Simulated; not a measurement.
# Pb6I2H2, HSE06: a self-consistent calculation at fixed positions

Program: an electronic-structure code (development build), plane waves with its own PAW datasets. The cell is a known structure type with other elements put in, at an estimated volume. It was generated, and needn't be a real material.

## Input

Lengths are in Å, energies in eV and positions fractional. Keys for the starting density, mixing and convergence are left out.

```yaml
crystal:
  lattice:
    - [3.641368, 6.307034, 0.0]
    - [-3.641368, 6.307034, 0.0]
    - [0.0, 0.0, 6.480955]
  atoms:
    - { symbol: Pb, position: [0.16078, 0.16078, 0.25] }
    - { symbol: Pb, position: [0.83922, 0.32156, 0.75] }
    - { symbol: Pb, position: [0.67844, 0.16078, 0.25] }
    - { symbol: Pb, position: [0.83922, 0.83922, 0.75] }
    - { symbol: Pb, position: [0.16078, 0.67844, 0.25] }
    - { symbol: Pb, position: [0.32156, 0.83922, 0.75] }
    - { symbol: I, position: [0.66667, 0.66666, 0.25] }
    - { symbol: I, position: [0.33333, 0.33334, 0.75] }
    - { symbol: H, position: [0.0, 0.0, 0.0] }
    - { symbol: H, position: [0.0, 0.0, 0.5] }
kpoints:
  mp_grid: { grid: [2, 2, 2], shift: [0, 0, 0] }
magnetization:
  spin_polarized: false
scf:
  occupations: { method: fermi_dirac }
hamiltonian:
  pseudopotentials: { kind: paw }
  xc: hse06
basis:
  ecutwfc: 420
```

## Result

The hybrid ran on the mesh above. Its free energy and density were then corrected to a 3×3×3 mesh, by adding the change that a PBE run showed between the two meshes.

- Free energy: -86524.1181 eV per cell, -8652.4118 eV per atom (its zero depends on the PAW datasets)
- Valence electrons: 120
- k-points at the start of the run: 4
- Spin: not polarised

Electrons near each atom are the smooth valence density's integral over a sphere (radii in Å: Pb 1.40, I 1.40, H 0.66). The spheres may overlap, only waves up to 11 Å⁻¹ are summed, and the values aren't ionic charges.

| Atom | Electrons |
|---|---|
| Pb 1 | 11.85 |
| Pb 2 | 11.85 |
| Pb 3 | 11.85 |
| Pb 4 | 11.85 |
| Pb 5 | 11.85 |
| Pb 6 | 11.85 |
| I 7 | 15.03 |
| I 8 | 15.03 |
| H 9 | 0.52 |
| H 10 | 0.52 |

Long-wave Fourier components of the smooth valence density, as its integral over the cell times exp(-iG·r), in electrons:

| h k l | d, Å | Re | Im |
|---|---|---|---|
| 0 1 0 | 6.307 | 1.85 | 0.00 |
| 1 1 0 | 6.307 | 1.85 | 0.00 |
| 1 0 0 | 6.307 | 1.85 | 0.00 |
| 0 1 1 | 4.520 | 6.69 | 0.00 |
| 0 1 -1 | 4.520 | -6.69 | 0.00 |
| 1 1 1 | 4.520 | -6.69 | 0.00 |
| 1 1 -1 | 4.520 | 6.69 | 0.00 |
| 1 0 1 | 4.520 | 6.69 | 0.00 |
| 1 0 -1 | 4.520 | -6.69 | 0.00 |
| 1 2 0 | 3.641 | 7.59 | 0.00 |
| 1 -1 0 | 3.641 | 7.59 | 0.00 |
| 2 1 0 | 3.641 | 7.59 | 0.00 |
| 0 0 2 | 3.240 | -68.2 | 0.00 |
| 0 2 0 | 3.154 | -32.5 | 0.00 |

This state isn't known to be the ground state.
